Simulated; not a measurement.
# O2Ba4Ni4Bi4, PBE +U: a self-consistent calculation at fixed positions

Program: an electronic-structure code (development build), plane waves with its own PAW datasets. The cell is a known structure type with other elements put in, at an estimated volume. It was generated, and needn't be a real material.

## Input

Lengths are in Å, energies in eV and positions fractional. Keys for the starting density, mixing and convergence are left out.

```yaml
crystal:
  lattice:
    - [2.41439798, 4.18185923, 0.0]
    - [-2.41439798, 4.18185923, 0.0]
    - [0.0, 0.0, 20.20493596]
  atoms:
    - { symbol: O, position: [0.3333, 0.3334, 0.75] }
    - { symbol: O, position: [0.6666, 0.6667, 0.25] }
    - { symbol: Ba, position: [0.0, 0.0, 0.0] }
    - { symbol: Ba, position: [0.0, 0.0, 0.5] }
    - { symbol: Ni, position: [0.3333, 0.3334, 0.6499], spin: 2.0 }
    - { symbol: Ni, position: [0.6666, 0.6667, 0.1499], spin: 2.0 }
    - { symbol: Ni, position: [0.3333, 0.3334, 0.8501], spin: -2.0 }
    - { symbol: Ni, position: [0.6667, 0.6667, 0.3501], spin: -2.0 }
    - { symbol: Bi, position: [0.3333, 0.3334, 0.3883] }
    - { symbol: Bi, position: [0.6666, 0.6667, 0.8883] }
    - { symbol: Bi, position: [0.3333, 0.3334, 0.1117] }
    - { symbol: Bi, position: [0.6667, 0.6667, 0.6117] }
    - { symbol: Ba, position: [0.0, 0.0, 0.25] }
    - { symbol: Ba, position: [0.0, 0.0, 0.75] }
kpoints:
  mp_grid: { grid: [4, 4, 1], shift: [0.0, 0.0, 0.5] }
magnetization:
  spin_polarized: true
scf:
  occupations: { method: fermi_dirac }
hamiltonian:
  pseudopotentials: { kind: paw }
  xc: pbe
  hubbard: { projectors: atomic, sites: [{ species: Ni, l: d, u_eff: 2.09 }] }
basis:
  ecutwfc: 420
```

## Result

- Free energy: -97880.1051 eV per cell, -6991.4361 eV per atom (its zero depends on the PAW datasets)
- Energy extrapolated to zero smearing: -97879.9558 eV per cell
- Valence electrons: 184
- k-points at the start of the run: 10
- Spin: collinear
- Total spin moment of the cell: about 0.0 μB

Electrons near each atom are the smooth valence density's integral over a sphere (radii in Å: O 0.95, Ba 1.40, Ni 1.38, Bi 1.40). The spheres may overlap, only waves up to 11 Å⁻¹ are summed, and the values aren't ionic charges. The spin moments are the program's own, from other spheres that don't overlap.

| Atom | Electrons | Spin moment, μB |
|---|---|---|
| O 1 | 5.57 | 0.00 |
| O 2 | 5.57 | 0.00 |
| Ba 3 | 7.34 | 0.00 |
| Ba 4 | 7.34 | 0.00 |
| Ni 5 | 17.29 | 0.80 |
| Ni 6 | 17.29 | 0.80 |
| Ni 7 | 17.29 | -0.80 |
| Ni 8 | 17.29 | -0.80 |
| Bi 9 | 12.86 | -0.02 |
| Bi 10 | 12.86 | -0.02 |
| Bi 11 | 12.86 | 0.02 |
| Bi 12 | 12.86 | 0.02 |
| Ba 13 | 7.34 | 0.00 |
| Ba 14 | 7.34 | 0.00 |

Long-wave Fourier components of the smooth valence density, as its integral over the cell times exp(-iG·r), in electrons:

| h k l | d, Å | Re | Im |
|---|---|---|---|
| 0 0 2 | 10.102 | -24.0 | 0.00 |
| 0 0 4 | 5.051 | -59.5 | 0.00 |
| 0 1 0 | 4.182 | -35.4 | 0.02 |
| 1 0 0 | 4.182 | -35.4 | -0.01 |
| 1 1 0 | 4.182 | -35.4 | 0.01 |
| 0 1 1 | 4.095 | 28.6 | -0.01 |
| 0 1 -1 | 4.095 | -28.6 | 0.01 |
| 1 0 1 | 4.095 | 28.6 | 0.00 |
| 1 0 -1 | 4.095 | -28.6 | -0.01 |
| 1 1 1 | 4.095 | -28.6 | 0.00 |
| 1 1 -1 | 4.095 | 28.7 | -0.01 |
| 0 1 2 | 3.864 | 10.9 | 0.00 |
| 0 1 -2 | 3.864 | 10.9 | 0.00 |
| 1 0 2 | 3.864 | 10.9 | 0.00 |

This state isn't known to be the ground state.
